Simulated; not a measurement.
# Co7Hf6, r2SCAN: a self-consistent calculation at fixed positions

Program: an electronic-structure code (development build), plane waves with its own PAW datasets. The system is an isolated atom, molecule or cluster in a periodic box.

## Input

Lengths are in Å, energies in eV and positions fractional. Keys for the starting density, mixing and convergence are left out.

```yaml
crystal:
  lattice:
    - [13.537486, 0.0, 0.0]
    - [0.0, 13.537486, 0.0]
    - [0.0, 0.0, 13.537486]
  atoms:
    - { symbol: Co, position: [0.5, 0.374513663, 0.374513663] }
    - { symbol: Co, position: [0.625486337, 0.5, 0.374513663] }
    - { symbol: Co, position: [0.625486337, 0.374513663, 0.5] }
    - { symbol: Hf, position: [0.311770494, 0.437256831, 0.437256831] }
    - { symbol: Co, position: [0.5, 0.625486337, 0.625486337] }
    - { symbol: Co, position: [0.5, 0.5, 0.5] }
    - { symbol: Co, position: [0.374513663, 0.5, 0.625486337] }
    - { symbol: Co, position: [0.374513663, 0.625486337, 0.5] }
    - { symbol: Hf, position: [0.437256831, 0.562743169, 0.311770494] }
    - { symbol: Hf, position: [0.562743169, 0.688229506, 0.437256831] }
    - { symbol: Hf, position: [0.437256831, 0.311770494, 0.562743169] }
    - { symbol: Hf, position: [0.562743169, 0.437256831, 0.688229506] }
    - { symbol: Hf, position: [0.688229506, 0.562743169, 0.562743169] }
kpoints:
  mp_grid: { grid: [1, 1, 1], shift: [0.0, 0.0, 0.0] }
magnetization:
  spin_polarized: false
scf:
  occupations: { method: fermi_dirac }
  lower_state_search: "off"
hamiltonian:
  pseudopotentials: { kind: paw }
  xc: r2scan
basis:
  ecutwfc: 500
```

## Result

- Free energy: -130290.1908 eV per cell, -10022.3224 eV per atom (its zero depends on the PAW datasets)
- Energy extrapolated to zero smearing: -130289.7498 eV per cell
- Valence electrons: 275
- k-points at the start of the run: 1
- Spin: not polarised

Electrons near each atom are the smooth valence density's integral over a sphere (radii in Å: Co 1.39, Hf 1.40). The spheres may overlap, only waves up to 11 Å⁻¹ are summed, and the values aren't ionic charges.

| Atom | Electrons |
|---|---|
| Co 1 | 16.52 |
| Co 2 | 16.52 |
| Co 3 | 16.52 |
| Hf 4 | 23.82 |
| Co 5 | 16.52 |
| Co 6 | 17.10 |
| Co 7 | 16.52 |
| Co 8 | 16.52 |
| Hf 9 | 23.82 |
| Hf 10 | 23.82 |
| Hf 11 | 23.82 |
| Hf 12 | 23.82 |
| Hf 13 | 23.82 |

Long-wave Fourier components of the smooth valence density, as its integral over the cell times exp(-iG·r), in electrons:

| h k l | d, Å | Re | Im |
|---|---|---|---|
| 0 0 1 | 13.537 | -210 | 0.00 |
| 0 1 0 | 13.537 | -210 | 0.00 |
| 1 0 0 | 13.537 | -210 | 0.00 |
| 0 1 1 | 9.572 | 167 | 0.00 |
| 0 1 -1 | 9.572 | 145 | 0.00 |
| 1 0 1 | 9.572 | 145 | 0.00 |
| 1 0 -1 | 9.572 | 167 | 0.00 |
| 1 1 0 | 9.572 | 145 | 0.00 |
| 1 -1 0 | 9.572 | 167 | 0.00 |
| 1 1 1 | 7.816 | -99.2 | 0.00 |
| 1 1 -1 | 7.816 | -99.2 | 0.00 |
| 1 -1 1 | 7.816 | -99.2 | 0.00 |
| 1 -1 -1 | 7.816 | -149 | 0.00 |
| 0 0 2 | 6.769 | 80.4 | 0.00 |

This state isn't known to be the ground state.
